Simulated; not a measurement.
# Rb2Ag2O4, PBE with spin-orbit coupling: a self-consistent calculation at fixed positions

Program: an electronic-structure code (development build), plane waves with its own PAW datasets. The cell is a known structure type with other elements put in, then strained and with its atoms displaced. It was generated, and needn't be a real material.

## Input

Lengths are in Å, energies in eV and positions fractional. Keys for the starting density, mixing and convergence are left out.

```yaml
crystal:
  lattice:
    - [4.667155, 0.002792, -0.04284]
    - [2.329812, -6.090902, 0.0088]
    - [0.055993, 0.029287, -5.928342]
  atoms:
    - { symbol: Rb, position: [0.310106, 0.383255, 0.707718] }
    - { symbol: Rb, position: [0.660061, 0.625271, 0.246737] }
    - { symbol: Ag, position: [0.027648, 0.985263, 0.714152] }
    - { symbol: Ag, position: [0.016122, 0.019718, 0.244796] }
    - { symbol: O, position: [0.123924, 0.767599, 0.97946] }
    - { symbol: O, position: [0.907488, 0.244362, 0.508531] }
    - { symbol: O, position: [0.924533, 0.234381, 0.013795] }
    - { symbol: O, position: [0.125115, 0.768511, 0.490521] }
kpoints:
  mp_grid: { grid: [4, 3, 3], shift: [0.0, 0.5, 0.0] }
magnetization:
  noncollinear: true
  spin_orbit: true
scf:
  occupations: { method: fermi_dirac }
hamiltonian:
  pseudopotentials: { kind: paw_fr }
  xc: pbe
basis:
  ecutwfc: 420
```

## Result

- Free energy: -23985.6822 eV per cell, -2998.2103 eV per atom (its zero depends on the PAW datasets)
- Energy extrapolated to zero smearing: -23985.6773 eV per cell
- Valence electrons: 80
- k-points at the start of the run: 19
- Spin: spinor wavefunctions, with every site's spin moment under 0.01 μB

Electrons near each atom are the smooth valence density's integral over a sphere (radii in Å: Rb 1.40, Ag 1.40, O 0.95). The spheres may overlap, only waves up to 11 Å⁻¹ are summed, and the values aren't ionic charges.

| Atom | Electrons |
|---|---|
| Rb 1 | 7.51 |
| Rb 2 | 7.50 |
| Ag 3 | 18.50 |
| Ag 4 | 18.38 |
| O 5 | 5.49 |
| O 6 | 5.57 |
| O 7 | 5.54 |
| O 8 | 5.63 |

Long-wave Fourier components of the smooth valence density, as the integral over the cell of the density times exp(-iG·r), in electrons:

| h k l | d, Å | Re | Im |
|---|---|---|---|
| 0 1 0 | 6.092 | 25.1 | -0.29 |
| 0 0 1 | 5.927 | -4.91 | -0.45 |
| 1 0 0 | 4.359 | 41.5 | -6.84 |
| 1 1 0 | 4.356 | 40.9 | -7.04 |
| 0 1 -1 | 4.269 | -5.78 | 1.15 |
| 0 1 1 | 4.228 | 2.72 | 0.37 |
| 1 0 1 | 3.547 | 8.12 | 1.89 |
| 1 1 1 | 3.534 | -14.3 | -1.70 |
| 1 1 -1 | 3.487 | 9.25 | -0.81 |
| 1 0 -1 | 3.477 | -11.8 | 0.89 |
| 1 -1 0 | 3.065 | 23.3 | -1.10 |
| 1 2 0 | 3.062 | 20.0 | -1.79 |
| 0 2 0 | 3.046 | 7.15 | 0.05 |
| 0 0 2 | 2.964 | -13.6 | -8.05 |

This state isn't known to be the ground state.
